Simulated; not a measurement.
# BiN2Zr2, r2SCAN: a self-consistent calculation at fixed positions

Program: an electronic-structure code (development build), plane waves with its own PAW datasets. The cell is a known structure type with other elements put in, at an estimated volume. It was generated, and needn't be a real material.

## Input

Lengths are in Å, energies in eV and positions fractional. Keys for the starting density, mixing and convergence are left out.

```yaml
crystal:
  lattice:
    - [0.0, 3.685135, 0.0]
    - [3.685135, 0.0, 0.0]
    - [1.842568, 1.842568, -6.158471]
  atoms:
    - { symbol: Bi, position: [0.0, 0.0, 0.0] }
    - { symbol: "N", position: [0.25, 0.75, 0.5] }
    - { symbol: "N", position: [0.75, 0.25, 0.5] }
    - { symbol: Zr, position: [0.344, 0.344, 0.312] }
    - { symbol: Zr, position: [0.656, 0.656, 0.688] }
kpoints:
  mp_grid: { grid: [5, 5, 3], shift: [0.0, 0.0, 0.5] }
magnetization:
  spin_polarized: false
scf:
  occupations: { method: gaussian, width: 0.1296 }
  lower_state_search: "off"
hamiltonian:
  pseudopotentials: { kind: paw }
  xc: r2scan
basis:
  ecutwfc: 500
```

## Result

- Free energy: -21576.6447 eV per cell, -4315.3289 eV per atom (its zero depends on the PAW datasets)
- Energy extrapolated to zero smearing: -21576.6415 eV per cell
- Valence electrons: 49
- k-points at the start of the run: 24
- Spin: not polarised

Electrons near each atom are the smooth valence density's integral over a sphere (radii in Å: Bi 1.40, N 1.02, Zr 1.40). The spheres may overlap, only waves up to 11 Å⁻¹ are summed, and the values aren't ionic charges.

| Atom | Electrons |
|---|---|
| Bi 1 | 13.06 |
| N 2 | 5.00 |
| N 3 | 5.00 |
| Zr 4 | 10.18 |
| Zr 5 | 10.18 |

Long-wave Fourier components of the smooth valence density, as its integral over the cell times exp(-iG·r), in electrons:

| h k l | d, Å | Re | Im |
|---|---|---|---|
| 0 0 1 | 6.159 | -4.20 | 0.00 |
| 0 1 0 | 3.530 | 1.64 | 0.00 |
| 0 1 1 | 3.530 | 1.64 | 0.00 |
| 1 0 0 | 3.530 | 1.64 | 0.00 |
| 1 0 1 | 3.530 | 1.64 | 0.00 |
| 0 0 2 | 3.079 | 6.76 | 0.00 |
| 0 1 2 | 2.742 | 17.5 | 0.00 |
| 0 1 -1 | 2.742 | 17.5 | 0.00 |
| 1 0 2 | 2.742 | 17.5 | 0.00 |
| 1 0 -1 | 2.742 | 17.5 | 0.00 |
| 1 -1 0 | 2.606 | 10.3 | 0.00 |
| 1 1 1 | 2.606 | 10.3 | 0.00 |
| 1 1 0 | 2.400 | 8.18 | 0.00 |
| 1 -1 1 | 2.400 | 8.17 | 0.00 |

This state isn't known to be the ground state.
